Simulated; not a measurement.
# AgTe2Sb, PBE: a self-consistent calculation at fixed positions

Program: an electronic-structure code (development build), plane waves with its own PAW datasets. The cell is a crystal's, with a point defect. It was generated, and needn't be a real material.

## Input

Lengths are in Å, energies in eV and positions fractional. Keys for the starting density, mixing and convergence are left out.

```yaml
crystal:
  lattice:
    - [4.355442, -0.004451, 0.014857]
    - [-2.181575, 3.770946, -0.007915]
    - [-2.154743, 1.257549, 7.090442]
  atoms:
    - { symbol: Ag, position: [0.239695, 0.752524, 0.750979] }
    - { symbol: Te, position: [0.766554, 0.296553, 0.265589] }
    - { symbol: Te, position: [0.458054, 0.496376, 0.512841] }
    - { symbol: Sb, position: [0.052091, 0.079773, 0.9712] }
kpoints:
  mp_grid: { grid: [5, 5, 3], shift: [0.0, 0.5, 0.5] }
magnetization:
  spin_polarized: false
scf:
  occupations: { method: fermi_dirac }
  lower_state_search: "off"
hamiltonian:
  pseudopotentials: { kind: paw }
  xc: pbe
basis:
  ecutwfc: 420
```

## Result

- Free energy: -28034.4249 eV per cell, -7008.6062 eV per atom (its zero depends on the PAW datasets)
- Energy extrapolated to zero smearing: -28034.3839 eV per cell
- Valence electrons: 66
- k-points at the start of the run: 38
- Spin: not polarised

Electrons near each atom are the smooth valence density's integral over a sphere (radii in Å: Ag 1.40, Te 1.40, Sb 1.40). The spheres may overlap, only waves up to 11 Å⁻¹ are summed, and the values aren't ionic charges.

| Atom | Electrons |
|---|---|
| Ag 1 | 18.00 |
| Te 2 | 13.96 |
| Te 3 | 14.02 |
| Sb 4 | 12.93 |

Long-wave Fourier components of the smooth valence density, as the integral over the cell of the density times exp(-iG·r), in electrons:

| h k l | d, Å | Re | Im |
|---|---|---|---|
| 0 0 1 | 7.098 | -2.36 | 6.87 |
| 1 0 0 | 3.714 | 1.20 | -9.58 |
| 1 -1 -1 | 3.713 | 1.71 | 0.27 |
| 0 1 0 | 3.711 | -4.88 | -1.31 |
| 1 -1 0 | 3.564 | -4.24 | 1.16 |
| 0 1 1 | 3.552 | -3.73 | 0.57 |
| 0 0 2 | 3.549 | -4.57 | 4.05 |
| 1 0 -1 | 3.545 | -5.85 | -2.19 |
| 1 0 1 | 3.084 | 40.5 | -0.73 |
| 0 1 -1 | 3.076 | 38.6 | -6.62 |
| 1 -1 -2 | 3.070 | 39.2 | 6.81 |
| 1 -1 1 | 2.833 | -0.83 | -1.72 |
| 0 1 2 | 2.822 | 3.31 | -4.18 |
| 1 0 -2 | 2.814 | -1.73 | -5.76 |

This state isn't known to be the ground state.
